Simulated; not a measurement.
# Mn2Sb2S4Br2, a composed functional: a self-consistent calculation at fixed positions

Program: an electronic-structure code (development build), plane waves with its own PAW datasets. The cell is strained, with displaced atoms. It was generated, and needn't be a real material.

## Input

Lengths are in Å, energies in eV and positions fractional. Keys for the starting density, mixing and convergence are left out.

```yaml
crystal:
  lattice:
    - [-0.124159, 3.833122, -0.01269]
    - [6.329411, -2.120795, 0.04798]
    - [0.102517, 0.026188, -9.481711]
  atoms:
    - { symbol: Mn, position: [0.968445, 0.990854, 0.511962] }
    - { symbol: Sb, position: [0.275883, 0.579029, 0.82404] }
    - { symbol: Sb, position: [0.67704, 0.435363, 0.194166] }
    - { symbol: S, position: [0.908242, 0.824874, 0.763143] }
    - { symbol: S, position: [0.041086, 0.146692, 0.258096] }
    - { symbol: Br, position: [0.381755, 0.752533, 0.430526] }
    - { symbol: Br, position: [0.643135, 0.267219, 0.552732] }
    - { symbol: S, position: [0.30905, 0.711155, 0.061151] }
    - { symbol: S, position: [0.649183, 0.281372, 0.947128] }
    - { symbol: Mn, position: [0.979188, 0.985555, 0.993565] }
kpoints:
  mp_grid: { grid: [5, 3, 2], shift: [0.0, 0.5, 0.5] }
magnetization:
  spin_polarized: false
scf:
  occupations: { method: cold, width: 0.291 }
  lower_state_search: "off"
hamiltonian:
  pseudopotentials: { kind: paw }
  xc:
    exchange: { pbe: { weight: 1.0, kappa: 1.067, mu: 0.1266 } }
    correlation: lda
basis:
  ecutwfc: 420
```

## Result

- Free energy: -29853.4544 eV per cell, -2985.3454 eV per atom (its zero depends on the PAW datasets)
- Energy extrapolated to zero smearing: -29853.4469 eV per cell
- Valence electrons: 98
- k-points at the start of the run: 15
- Spin: not polarised

Electrons near each atom are the smooth valence density's integral over a sphere (radii in Å: Mn 1.40, Sb 1.40, S 1.32, Br 1.40). The spheres may overlap, only waves up to 11 Å⁻¹ are summed, and the values aren't ionic charges.

| Atom | Electrons |
|---|---|
| Mn 1 | 14.23 |
| Sb 2 | 13.08 |
| Sb 3 | 12.92 |
| S 4 | 5.41 |
| S 5 | 5.24 |
| Br 6 | 6.13 |
| Br 7 | 6.08 |
| S 8 | 5.38 |
| S 9 | 5.29 |
| Mn 10 | 14.11 |

Long-wave Fourier components of the smooth valence density, as its integral over the cell times exp(-iG·r), in electrons:

| h k l | d, Å | Re | Im |
|---|---|---|---|
| 0 0 1 | 9.482 | 9.71 | 0.11 |
| 0 1 0 | 6.258 | 6.56 | 3.43 |
| 0 1 1 | 5.234 | -20.3 | 3.56 |
| 0 1 -1 | 5.212 | 0.43 | 0.35 |
| 0 0 2 | 4.741 | 14.4 | 2.51 |
| 0 1 2 | 3.787 | 22.9 | -0.19 |
| 0 1 -2 | 3.771 | 38.3 | 1.80 |
| 1 -1 0 | 3.728 | 15.4 | 1.48 |
| 1 0 0 | 3.595 | 14.3 | 3.82 |
| 1 -1 1 | 3.475 | -11.4 | -2.40 |
| 1 -1 -1 | 3.464 | 9.72 | 0.21 |
| 1 0 1 | 3.369 | 9.75 | 1.06 |
| 1 0 -1 | 3.354 | -10.4 | -6.26 |
| 0 0 3 | 3.161 | -16.9 | 6.08 |

This state isn't known to be the ground state.
